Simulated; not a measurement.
# Ru2Cl2, PBE +U: a self-consistent calculation at fixed positions

Program: an electronic-structure code (development build), plane waves with its own PAW datasets. The cell is a known structure type with other elements put in, at an estimated volume. It was generated, and needn't be a real material.

## Input

Lengths are in Å, energies in eV and positions fractional. Keys for the starting density, mixing and convergence are left out.

```yaml
crystal:
  lattice:
    - [3.91445843, 0.0, 0.0]
    - [-1.95722921, 3.39002086, 0.0]
    - [0.0, 0.0, 6.4393303]
  symmetry: { detect: false, time_reversal: true }
  atoms:
    - { symbol: Ru, position: [0.33333, 0.66667, 0.0], spin: 2.0 }
    - { symbol: Ru, position: [0.66666, 0.33333, 0.5], spin: 2.0 }
    - { symbol: Cl, position: [0.33333, 0.66667, 0.385] }
    - { symbol: Cl, position: [0.66666, 0.33333, 0.885] }
kpoints:
  mp_grid: { grid: [5, 5, 3], shift: [0.0, 0.0, 0.5] }
magnetization:
  spin_polarized: true
scf:
  occupations: { method: cold, width: 0.0589 }
  lower_state_search: standard
hamiltonian:
  pseudopotentials: { kind: paw }
  xc: pbe
  hubbard:
    projectors: all-electron-ortho-atomic
    sites:
      - { species: Ru, l: d, u_eff: 2.26 }
      - { species: Cl, l: p, u_eff: 0.0 }
    v: [{ species: [Ru, Cl], l: [d, p], v: 1.03, r_cut: 2.854 }]
basis:
  ecutwfc: 420
```

## Result

- Free energy: -13910.7170 eV per cell, -3477.6793 eV per atom (its zero depends on the PAW datasets)
- Energy extrapolated to zero smearing: -13910.7170 eV per cell
- Valence electrons: 46
- k-points at the start of the run: 38
- Spin: collinear
- Total spin moment of the cell: about 0.0 μB

Electrons near each atom are the smooth valence density's integral over a sphere (radii in Å: Ru 1.40, Cl 1.28). The spheres may overlap, only waves up to 11 Å⁻¹ are summed, and the values aren't ionic charges. The spin moments are the program's own, from other spheres that don't overlap.

| Atom | Electrons | Spin moment, μB |
|---|---|---|
| Ru 1 | 15.01 | 1.95 |
| Ru 2 | 15.01 | -1.95 |
| Cl 3 | 6.46 | -0.11 |
| Cl 4 | 6.46 | 0.11 |

Long-wave Fourier components of the smooth valence density, as its integral over the cell times exp(-iG·r), in electrons:

| h k l | d, Å | Re | Im |
|---|---|---|---|
| 0 1 0 | 3.390 | -14.7 | 0.00 |
| 1 0 0 | 3.390 | -14.7 | 0.00 |
| 1 -1 0 | 3.390 | -14.7 | 0.00 |
| 0 0 2 | 3.220 | 21.5 | 7.62 |
| 0 1 1 | 3.000 | 3.97 | 12.3 |
| 0 1 -1 | 3.000 | -3.97 | 12.3 |
| 1 0 1 | 3.000 | -3.96 | -12.3 |
| 1 0 -1 | 3.000 | 3.97 | -12.3 |
| 1 -1 1 | 3.000 | 3.96 | 12.3 |
| 1 -1 -1 | 3.000 | -3.97 | 12.3 |
| 0 1 2 | 2.334 | -7.72 | -2.08 |
| 0 1 -2 | 2.334 | -7.72 | 2.08 |
| 1 0 2 | 2.334 | -7.72 | -2.08 |
| 1 0 -2 | 2.334 | -7.72 | 2.08 |

This state isn't known to be the ground state.
